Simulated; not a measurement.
# SnS4Cu2Hg, PBE0: a self-consistent calculation at fixed positions

Program: an electronic-structure code (development build), plane waves with its own PAW datasets. The cell is a known structure type with other elements put in, at an estimated volume. It was generated, and needn't be a real material.

## Input

Lengths are in Å, energies in eV and positions fractional. Keys for the starting density, mixing and convergence are left out.

```yaml
crystal:
  lattice:
    - [0.0, 5.644548, 0.0]
    - [5.644548, 0.0, 0.0]
    - [2.822274, 2.822274, -5.528486]
  atoms:
    - { symbol: Sn, position: [0.5, 0.5, 0.0] }
    - { symbol: S, position: [0.3973, 0.3973, 0.7236] }
    - { symbol: S, position: [0.6027, 0.1209, 0.2764] }
    - { symbol: S, position: [0.8791, 0.8791, 0.7236] }
    - { symbol: S, position: [0.1209, 0.6027, 0.2764] }
    - { symbol: Cu, position: [0.75, 0.25, 0.5] }
    - { symbol: Cu, position: [0.25, 0.75, 0.5] }
    - { symbol: Hg, position: [0.0, 0.0, 0.0] }
kpoints:
  mp_grid: { grid: [2, 2, 2], shift: [0, 0, 0] }
magnetization:
  spin_polarized: false
scf:
  occupations: { method: fermi_dirac }
hamiltonian:
  pseudopotentials: { kind: paw }
  xc: pbe0
basis:
  ecutwfc: 420
```

## Result

The hybrid ran on the mesh above. Its free energy and density were then corrected to a 4×4×3 mesh, by adding the change that a PBE run showed between the two meshes.

- Free energy: -36703.9968 eV per cell, -4587.9996 eV per atom (its zero depends on the PAW datasets)
- Valence electrons: 96
- k-points at the start of the run: 4
- Spin: not polarised

Electrons near each atom are the smooth valence density's integral over a sphere (radii in Å: Sn 1.40, S 1.32, Cu 1.40, Hg 1.40). The spheres may overlap, only waves up to 11 Å⁻¹ are summed, and the values aren't ionic charges.

| Atom | Electrons |
|---|---|
| Sn 1 | 12.23 |
| S 2 | 5.40 |
| S 3 | 5.40 |
| S 4 | 5.40 |
| S 5 | 5.40 |
| Cu 6 | 18.62 |
| Cu 7 | 18.62 |
| Hg 8 | 18.53 |

Long-wave Fourier components of the smooth valence density, as its integral over the cell times exp(-iG·r), in electrons:

| h k l | d, Å | Re | Im |
|---|---|---|---|
| 0 0 1 | 5.529 | -9.41 | 0.00 |
| 0 1 0 | 5.027 | 4.91 | 0.00 |
| 0 1 1 | 5.027 | 4.91 | 0.00 |
| 1 0 0 | 5.027 | 4.91 | 0.00 |
| 1 0 1 | 5.027 | 4.91 | 0.00 |
| 1 1 1 | 3.991 | -7.61 | 0.00 |
| 1 -1 0 | 3.991 | -7.61 | 0.00 |
| 1 1 0 | 3.236 | 52.0 | 11.7 |
| 1 1 2 | 3.236 | 52.0 | -11.7 |
| 1 -1 1 | 3.236 | 52.0 | 11.7 |
| 1 -1 -1 | 3.236 | 52.0 | -11.7 |
| 0 1 2 | 3.086 | 5.14 | 0.00 |
| 0 1 -1 | 3.086 | 5.14 | 0.00 |
| 1 0 2 | 3.086 | 5.14 | 0.00 |

This state isn't known to be the ground state.
